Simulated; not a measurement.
# Rh3Pa, HSE06: a self-consistent calculation at fixed positions

Program: an electronic-structure code (development build), plane waves with its own PAW datasets. The cell is strained, with displaced atoms. It was generated, and needn't be a real material.

## Input

Lengths are in Å, energies in eV and positions fractional. Keys for the starting density, mixing and convergence are left out.

```yaml
crystal:
  lattice:
    - [4.096023, -0.001803, -0.001105]
    - [-0.001803, 4.099873, 0.001438]
    - [-0.001105, 0.001438, 4.094197]
  atoms:
    - { symbol: Rh, position: [0.017141, 0.450974, 0.509601] }
    - { symbol: Rh, position: [0.475255, 0.978551, 0.467079] }
    - { symbol: Rh, position: [0.435563, 0.480947, 0.996142] }
    - { symbol: Pa, position: [0.994861, 0.006449, 0.957308] }
kpoints:
  mp_grid: { grid: [3, 3, 3], shift: [0, 0, 0] }
magnetization:
  spin_polarized: false
scf:
  occupations: { method: fermi_dirac }
hamiltonian:
  pseudopotentials: { kind: paw }
  xc: hse06
basis:
  ecutwfc: 420
```

## Result

The hybrid ran on the mesh above. Its free energy and density were then corrected to a 5×5×5 mesh, by adding the change that a PBE run showed between the two meshes.

- Free energy: -32866.4732 eV per cell, -8216.6183 eV per atom (its zero depends on the PAW datasets)
- Valence electrons: 64
- k-points at the start of the run: 14
- Spin: not polarised

Electrons near each atom are the smooth valence density's integral over a sphere (radii in Å: Rh 1.40, Pa 1.40). The spheres may overlap, only waves up to 11 Å⁻¹ are summed, and the values aren't ionic charges.

| Atom | Electrons |
|---|---|
| Rh 1 | 16.49 |
| Rh 2 | 16.39 |
| Rh 3 | 16.46 |
| Pa 4 | 9.83 |

Long-wave Fourier components of the smooth valence density, as its integral over the cell times exp(-iG·r), in electrons:

| h k l | d, Å | Re | Im |
|---|---|---|---|
| 0 1 0 | 4.100 | -5.38 | -4.14 |
| 1 0 0 | 4.096 | -4.82 | -8.45 |
| 0 0 1 | 4.094 | -5.94 | 0.36 |
| 1 -1 0 | 2.899 | -5.68 | 7.26 |
| 0 1 1 | 2.898 | -5.85 | -1.49 |
| 1 0 -1 | 2.897 | -5.51 | -5.02 |
| 1 1 0 | 2.896 | -6.89 | 0.05 |
| 0 1 -1 | 2.896 | -6.99 | 2.20 |
| 1 0 1 | 2.895 | -5.89 | 2.34 |
| 1 -1 -1 | 2.367 | 26.9 | -2.81 |
| 1 -1 1 | 2.365 | 26.1 | 1.48 |
| 1 1 1 | 2.365 | 25.4 | 10.2 |
| 1 1 -1 | 2.364 | 26.3 | 6.19 |
| 0 2 0 | 2.050 | 20.6 | 7.34 |

This state isn't known to be the ground state.
